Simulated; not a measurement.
# Co2Sb2, PBE: a self-consistent calculation at fixed positions

Program: an electronic-structure code (development build), plane waves with its own PAW datasets. The cell is a known structure type with other elements put in, at an estimated volume. It was generated, and needn't be a real material.

## Input

Lengths are in Å, energies in eV and positions fractional. Keys for the starting density, mixing and convergence are left out.

```yaml
crystal:
  lattice:
    - [1.952721, 3.382212, 0.0]
    - [-1.952721, 3.382212, 0.0]
    - [0.0, 0.0, 5.094917]
  atoms:
    - { symbol: Co, position: [0.0, 0.0, 0.0] }
    - { symbol: Co, position: [0.0, 0.0, 0.5] }
    - { symbol: Sb, position: [0.33333, 0.33334, 0.25] }
    - { symbol: Sb, position: [0.66666, 0.66667, 0.75] }
kpoints:
  mp_grid: { grid: [5, 5, 4], shift: [0.0, 0.0, 0.5] }
magnetization:
  spin_polarized: false
scf:
  occupations: { method: cold, width: 0.0117 }
  lower_state_search: "off"
hamiltonian:
  pseudopotentials: { kind: paw }
  xc: pbe
basis:
  ecutwfc: 420
```

## Result

- Free energy: -23221.8280 eV per cell, -5805.4570 eV per atom (its zero depends on the PAW datasets)
- Energy extrapolated to zero smearing: -23221.8279 eV per cell
- Valence electrons: 64
- k-points at the start of the run: 10
- Spin: not polarised

Electrons near each atom are the smooth valence density's integral over a sphere (radii in Å: Co 1.39, Sb 1.40). The spheres may overlap, only waves up to 11 Å⁻¹ are summed, and the values aren't ionic charges.

| Atom | Electrons |
|---|---|
| Co 1 | 17.03 |
| Co 2 | 17.03 |
| Sb 3 | 13.33 |
| Sb 4 | 13.33 |

Long-wave Fourier components of the smooth valence density, as its integral over the cell times exp(-iG·r), in electrons:

| h k l | d, Å | Re | Im |
|---|---|---|---|
| 0 1 0 | 3.382 | 17.1 | 0.00 |
| 1 0 0 | 3.382 | 17.1 | 0.00 |
| 1 1 0 | 3.382 | 17.1 | 0.00 |
| 0 1 1 | 2.818 | -14.5 | 0.00 |
| 0 1 -1 | 2.818 | 14.5 | 0.00 |
| 1 0 1 | 2.818 | -14.5 | 0.00 |
| 1 0 -1 | 2.818 | 14.5 | 0.00 |
| 1 1 1 | 2.818 | 14.5 | 0.00 |
| 1 1 -1 | 2.818 | -14.5 | 0.00 |
| 0 0 2 | 2.547 | 7.68 | 0.00 |
| 0 1 2 | 2.035 | 25.4 | 0.00 |
| 0 1 -2 | 2.035 | 25.4 | 0.00 |
| 1 0 2 | 2.035 | 25.4 | 0.00 |
| 1 0 -2 | 2.035 | 25.4 | 0.00 |

This state isn't known to be the ground state.
